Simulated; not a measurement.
# Ir2Co6, PBE: a self-consistent calculation at fixed positions

Program: an electronic-structure code (development build), plane waves with its own PAW datasets. The cell is a known structure type with other elements put in, then strained and with its atoms displaced. It was generated, and needn't be a real material.

## Input

Lengths are in Å, energies in eV and positions fractional. Keys for the starting density, mixing and convergence are left out.

```yaml
crystal:
  lattice:
    - [4.948696, -0.000825, -0.004692]
    - [-2.475063, 4.282789, 0.00609]
    - [-0.003765, 0.00347, 3.970082]
  atoms:
    - { symbol: Ir, position: [0.340228, 0.660516, 0.281927] }
    - { symbol: Ir, position: [0.684148, 0.333801, 0.754941] }
    - { symbol: Co, position: [0.827144, 0.665614, 0.23903] }
    - { symbol: Co, position: [0.152473, 0.841061, 0.753413] }
    - { symbol: Co, position: [0.305767, 0.139962, 0.211256] }
    - { symbol: Co, position: [0.172289, 0.367246, 0.740285] }
    - { symbol: Co, position: [0.815319, 0.192072, 0.248416] }
    - { symbol: Co, position: [0.677944, 0.819942, 0.758169] }
kpoints:
  mp_grid: { grid: [4, 4, 5], shift: [0.0, 0.0, 0.5] }
magnetization:
  spin_polarized: false
scf:
  occupations: { method: fermi_dirac }
  lower_state_search: "off"
hamiltonian:
  pseudopotentials: { kind: paw }
  xc: pbe
basis:
  ecutwfc: 420
```

## Result

- Free energy: -54624.9133 eV per cell, -6828.1142 eV per atom (its zero depends on the PAW datasets)
- Energy extrapolated to zero smearing: -54624.6471 eV per cell
- Valence electrons: 136
- k-points at the start of the run: 42
- Spin: not polarised

Electrons near each atom are the smooth valence density's integral over a sphere (radii in Å: Ir 1.40, Co 1.39). The spheres may overlap, only waves up to 11 Å⁻¹ are summed, and the values aren't ionic charges.

| Atom | Electrons |
|---|---|
| Ir 1 | 16.62 |
| Ir 2 | 16.61 |
| Co 3 | 17.63 |
| Co 4 | 17.55 |
| Co 5 | 17.44 |
| Co 6 | 17.69 |
| Co 7 | 17.68 |
| Co 8 | 17.55 |

Long-wave Fourier components of the smooth valence density, as its integral over the cell times exp(-iG·r), in electrons:

| h k l | d, Å | Re | Im |
|---|---|---|---|
| 1 -1 0 | 4.285 | 0.09 | -1.96 |
| 1 0 0 | 4.284 | 4.30 | 1.81 |
| 0 1 0 | 4.282 | -1.96 | 2.13 |
| 0 0 1 | 3.970 | 2.63 | 0.64 |
| 1 -1 -1 | 2.916 | 8.34 | -7.64 |
| 0 1 1 | 2.914 | -3.09 | -4.20 |
| 1 0 -1 | 2.913 | -4.38 | -1.17 |
| 1 0 1 | 2.911 | 4.09 | 3.14 |
| 0 1 -1 | 2.909 | 9.73 | -0.23 |
| 1 -1 1 | 2.909 | -3.24 | -3.75 |
| 2 -1 0 | 2.474 | -5.45 | -6.57 |
| 1 -2 0 | 2.473 | -5.13 | -17.7 |
| 1 1 0 | 2.473 | -5.73 | -2.67 |
| 2 -2 0 | 2.143 | -32.3 | -3.44 |

This state isn't known to be the ground state.
